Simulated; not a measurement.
# Ca15S16, LDA: a self-consistent calculation at fixed positions

Program: an electronic-structure code (development build), plane waves with its own PAW datasets. The cell is a crystal's, with a point defect. It was generated, and needn't be a real material.

## Input

Lengths are in Å, energies in eV and positions fractional. Keys for the starting density, mixing and convergence are left out.

```yaml
crystal:
  lattice:
    - [-5.77103837, 5.77103837, 5.77103837]
    - [5.77103837, -5.77103837, 5.77103837]
    - [5.77103837, 5.77103837, -5.77103837]
  atoms:
    - { symbol: Ca, position: [0.0, 0.25, 0.75] }
    - { symbol: Ca, position: [0.0, 0.5, 0.5] }
    - { symbol: Ca, position: [0.0, 0.75, 0.25] }
    - { symbol: Ca, position: [0.25, 0.0, 0.75] }
    - { symbol: Ca, position: [0.25, 0.25, 0.5] }
    - { symbol: Ca, position: [0.25, 0.5, 0.25] }
    - { symbol: Ca, position: [0.25, 0.75, 0.0] }
    - { symbol: Ca, position: [0.5, 0.0, 0.5] }
    - { symbol: Ca, position: [0.5, 0.25, 0.25] }
    - { symbol: Ca, position: [0.5, 0.5, 0.0] }
    - { symbol: Ca, position: [0.5, 0.75, 0.75] }
    - { symbol: Ca, position: [0.75, 0.0, 0.25] }
    - { symbol: Ca, position: [0.75, 0.25, 0.0] }
    - { symbol: Ca, position: [0.75, 0.5, 0.75] }
    - { symbol: Ca, position: [0.75, 0.75, 0.5] }
    - { symbol: S, position: [0.5, 0.5, 0.5] }
    - { symbol: S, position: [0.5, 0.75, 0.25] }
    - { symbol: S, position: [0.5, 0.0, 0.0] }
    - { symbol: S, position: [0.5, 0.25, 0.75] }
    - { symbol: S, position: [0.75, 0.5, 0.25] }
    - { symbol: S, position: [0.741091624, 0.741091624, 0.0], spin: 0.3333 }
    - { symbol: S, position: [0.741091624, 0.0, 0.741091624], spin: 0.3333 }
    - { symbol: S, position: [0.75, 0.25, 0.5] }
    - { symbol: S, position: [0.0, 0.5, 0.0] }
    - { symbol: S, position: [0.0, 0.741091624, 0.741091624], spin: 0.3333 }
    - { symbol: S, position: [0.0, 0.0, 0.5] }
    - { symbol: S, position: [0.0, 0.258908376, 0.258908376], spin: 0.3333 }
    - { symbol: S, position: [0.25, 0.5, 0.75] }
    - { symbol: S, position: [0.25, 0.75, 0.5] }
    - { symbol: S, position: [0.258908376, 0.0, 0.258908376], spin: 0.3333 }
    - { symbol: S, position: [0.258908376, 0.258908376, 0.0], spin: 0.3333 }
kpoints:
  mp_grid: { grid: [3, 3, 3], shift: [0.5, 0.5, 0.5] }
magnetization:
  spin_polarized: true
scf:
  occupations: { method: fermi_dirac }
hamiltonian:
  pseudopotentials: { kind: paw }
  xc: lda
basis:
  ecutwfc: 420
```

## Result

- Free energy: -40565.4241 eV per cell, -1308.5621 eV per atom (its zero depends on the PAW datasets)
- Energy extrapolated to zero smearing: -40565.2350 eV per cell
- Valence electrons: 246
- k-points at the start of the run: 4
- Spin: collinear, with every site's spin moment under 0.01 μB

Electrons near each atom are the smooth valence density's integral over a sphere (radii in Å: Ca 1.40, S 1.32). The spheres may overlap, only waves up to 11 Å⁻¹ are summed, and the values aren't ionic charges.

| Atom | Electrons |
|---|---|
| Ca 1 | 8.43 |
| Ca 2 | 8.48 |
| Ca 3 | 8.43 |
| Ca 4 | 8.43 |
| Ca 5 | 8.43 |
| Ca 6 | 8.43 |
| Ca 7 | 8.43 |
| Ca 8 | 8.48 |
| Ca 9 | 8.43 |
| Ca 10 | 8.48 |
| Ca 11 | 8.43 |
| Ca 12 | 8.43 |
| Ca 13 | 8.43 |
| Ca 14 | 8.43 |
| Ca 15 | 8.43 |
| S 16 | 5.32 |
| S 17 | 5.31 |
| S 18 | 5.32 |
| S 19 | 5.31 |
| S 20 | 5.31 |
| S 21 | 5.25 |
| S 22 | 5.25 |
| S 23 | 5.31 |
| S 24 | 5.32 |
| S 25 | 5.25 |
| S 26 | 5.32 |
| S 27 | 5.25 |
| S 28 | 5.31 |
| S 29 | 5.31 |
| S 30 | 5.25 |
| S 31 | 5.25 |

Long-wave Fourier components of the smooth valence density, as its integral over the cell times exp(-iG·r), in electrons:

| h k l | d, Å | Re | Im |
|---|---|---|---|
| 0 0 1 | 8.162 | -10.1 | 0.00 |
| 0 1 0 | 8.162 | -10.1 | 0.00 |
| 0 1 -1 | 8.162 | -10.1 | 0.00 |
| 1 0 0 | 8.162 | -10.1 | 0.00 |
| 1 0 -1 | 8.162 | -10.1 | 0.00 |
| 1 -1 0 | 8.162 | -10.1 | 0.00 |
| 1 1 -1 | 5.771 | -7.88 | 0.00 |
| 1 -1 1 | 5.771 | -7.88 | 0.00 |
| 1 -1 -1 | 5.771 | -7.88 | 0.00 |
| 2 0 -1 | 4.712 | -8.38 | 0.00 |
| 2 -1 0 | 4.712 | -8.38 | 0.00 |
| 2 -1 -1 | 4.712 | -8.38 | 0.00 |
| 0 1 1 | 4.712 | -8.38 | 0.00 |
| 0 1 -2 | 4.712 | -8.38 | 0.00 |

This state isn't known to be the ground state.
